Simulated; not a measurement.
# MoO6Ba2Tb, r2SCAN: a self-consistent calculation at fixed positions

Program: an electronic-structure code (development build), plane waves with its own PAW datasets. The cell is a known structure type with other elements put in, at an estimated volume. It was generated, and needn't be a real material.

## Input

Lengths are in Å, energies in eV and positions fractional. Keys for the starting density, mixing and convergence are left out.

```yaml
crystal:
  lattice:
    - [0.0, 5.949365, 0.0]
    - [5.949365, 0.0, 0.0]
    - [2.974682, 2.974682, -4.216127]
  atoms:
    - { symbol: Mo, position: [0.5, 0.5, 0.0] }
    - { symbol: O, position: [0.292, 0.242, 0.0] }
    - { symbol: O, position: [0.242, 0.708, 0.0] }
    - { symbol: O, position: [0.708, 0.758, 0.0] }
    - { symbol: O, position: [0.758, 0.292, 0.0] }
    - { symbol: Ba, position: [0.75, 0.25, 0.5] }
    - { symbol: Ba, position: [0.25, 0.75, 0.5] }
    - { symbol: O, position: [0.271, 0.271, 0.458] }
    - { symbol: O, position: [0.729, 0.729, 0.542] }
    - { symbol: Tb, position: [0.0, 0.0, 0.0] }
kpoints:
  mp_grid: { grid: [4, 4, 4], shift: [0.0, 0.0, 0.5] }
magnetization:
  spin_polarized: false
scf:
  occupations: { method: fermi_dirac }
  lower_state_search: standard
hamiltonian:
  pseudopotentials: { kind: paw }
  xc: r2scan
basis:
  ecutwfc: 500
```

## Result

- Free energy: -30273.8753 eV per cell, -3027.3875 eV per atom (its zero depends on the PAW datasets)
- Energy extrapolated to zero smearing: -30273.7830 eV per cell
- Valence electrons: 89
- k-points at the start of the run: 32 (the crystal's symmetry wasn't imposed)
- Spin: not polarised

Electrons near each atom are the smooth valence density's integral over a sphere (radii in Å: Mo 1.40, O 0.95, Ba 1.40, Tb 1.40). The spheres may overlap, only waves up to 11 Å⁻¹ are summed, and the values aren't ionic charges.

| Atom | Electrons |
|---|---|
| Mo 1 | 13.45 |
| O 2 | 5.74 |
| O 3 | 5.74 |
| O 4 | 5.74 |
| O 5 | 5.74 |
| Ba 6 | 7.36 |
| Ba 7 | 7.36 |
| O 8 | 5.75 |
| O 9 | 5.75 |
| Tb 10 | 17.03 |

Long-wave Fourier components of the smooth valence density, as its integral over the cell times exp(-iG·r), in electrons:

| h k l | d, Å | Re | Im |
|---|---|---|---|
| 0 1 0 | 4.861 | 0.81 | 0.00 |
| 1 0 0 | 4.861 | 0.81 | 0.00 |
| 0 1 1 | 4.861 | 0.81 | 0.00 |
| 1 0 1 | 4.861 | 0.81 | 0.00 |
| 0 0 1 | 4.216 | 24.1 | 0.00 |
| 1 -1 0 | 4.207 | 23.4 | 0.00 |
| 1 1 1 | 4.207 | 23.4 | 0.00 |
| 1 1 0 | 2.978 | 16.7 | 0.00 |
| 1 -1 1 | 2.978 | 16.7 | 0.00 |
| 1 -1 -1 | 2.978 | 16.7 | 0.00 |
| 1 1 2 | 2.978 | 16.7 | 0.00 |
| 0 2 1 | 2.975 | 17.9 | 0.00 |
| 2 0 1 | 2.975 | 17.9 | 0.00 |
| 0 1 -1 | 2.541 | 5.31 | 0.00 |

This state isn't known to be the ground state.
